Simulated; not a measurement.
# O3VSm, a composed functional: a self-consistent calculation at fixed positions

Program: an electronic-structure code (development build), plane waves with its own PAW datasets. The cell matches entry 4124860 of the Crystallography Open Database, at 1.037 times its volume per atom.

## Input

Lengths are in Å, energies in eV and positions fractional. Keys for the starting density, mixing and convergence are left out.

```yaml
crystal:
  lattice:
    - [3.936917, 0.0, 0.0]
    - [0.0, 3.936917, 0.0]
    - [0.0, 0.0, 3.936917]
  atoms:
    - { symbol: O, position: [0.5, 0.5, 0.0] }
    - { symbol: O, position: [0.0, 0.5, 0.5] }
    - { symbol: O, position: [0.5, 0.0, 0.5] }
    - { symbol: V, position: [0.5, 0.5, 0.5] }
    - { symbol: Sm, position: [0.0, 0.0, 0.0] }
kpoints:
  mp_grid: { grid: [5, 5, 5], shift: [0.5, 0.5, 0.5] }
magnetization:
  spin_polarized: false
scf:
  occupations: { method: cold, width: 0.033 }
  lower_state_search: "off"
hamiltonian:
  pseudopotentials: { kind: paw }
  xc:
    exchange: { pbe: { weight: 1.0, kappa: 0.61, mu: 0.2183 } }
    correlation: pbesol
basis:
  ecutwfc: 420
```

## Result

- Free energy: -12867.0044 eV per cell, -2573.4009 eV per atom (its zero depends on the PAW datasets)
- Energy extrapolated to zero smearing: -12867.0058 eV per cell
- Valence electrons: 47
- k-points at the start of the run: 10
- Spin: not polarised

Electrons near each atom are the smooth valence density's integral over a sphere (radii in Å: O 0.95, V 1.40, Sm 1.40). The spheres may overlap, only waves up to 11 Å⁻¹ are summed, and the values aren't ionic charges.

| Atom | Electrons |
|---|---|
| O 1 | 5.68 |
| O 2 | 5.68 |
| O 3 | 5.68 |
| V 4 | 13.13 |
| Sm 5 | 13.58 |

Long-wave Fourier components of the smooth valence density, as the integral over the cell of the density times exp(-iG·r), in electrons:

| h k l | d, Å | Re | Im |
|---|---|---|---|
| 0 0 1 | 3.937 | -4.03 | 0.00 |
| 0 1 0 | 3.937 | -4.03 | 0.00 |
| 1 0 0 | 3.937 | -4.03 | 0.00 |
| 0 1 1 | 2.784 | 11.6 | 0.00 |
| 0 1 -1 | 2.784 | 11.6 | 0.00 |
| 1 0 1 | 2.784 | 11.6 | 0.00 |
| 1 0 -1 | 2.784 | 11.6 | 0.00 |
| 1 1 0 | 2.784 | 11.6 | 0.00 |
| 1 -1 0 | 2.784 | 11.6 | 0.00 |
| 1 1 1 | 2.273 | 10.4 | 0.00 |
| 1 1 -1 | 2.273 | 10.4 | 0.00 |
| 1 -1 1 | 2.273 | 10.4 | 0.00 |
| 1 -1 -1 | 2.273 | 10.4 | 0.00 |
| 0 0 2 | 1.968 | 19.4 | 0.00 |

This state isn't known to be the ground state. Spin polarisation was switched off, and a magnetic state may lie much lower.
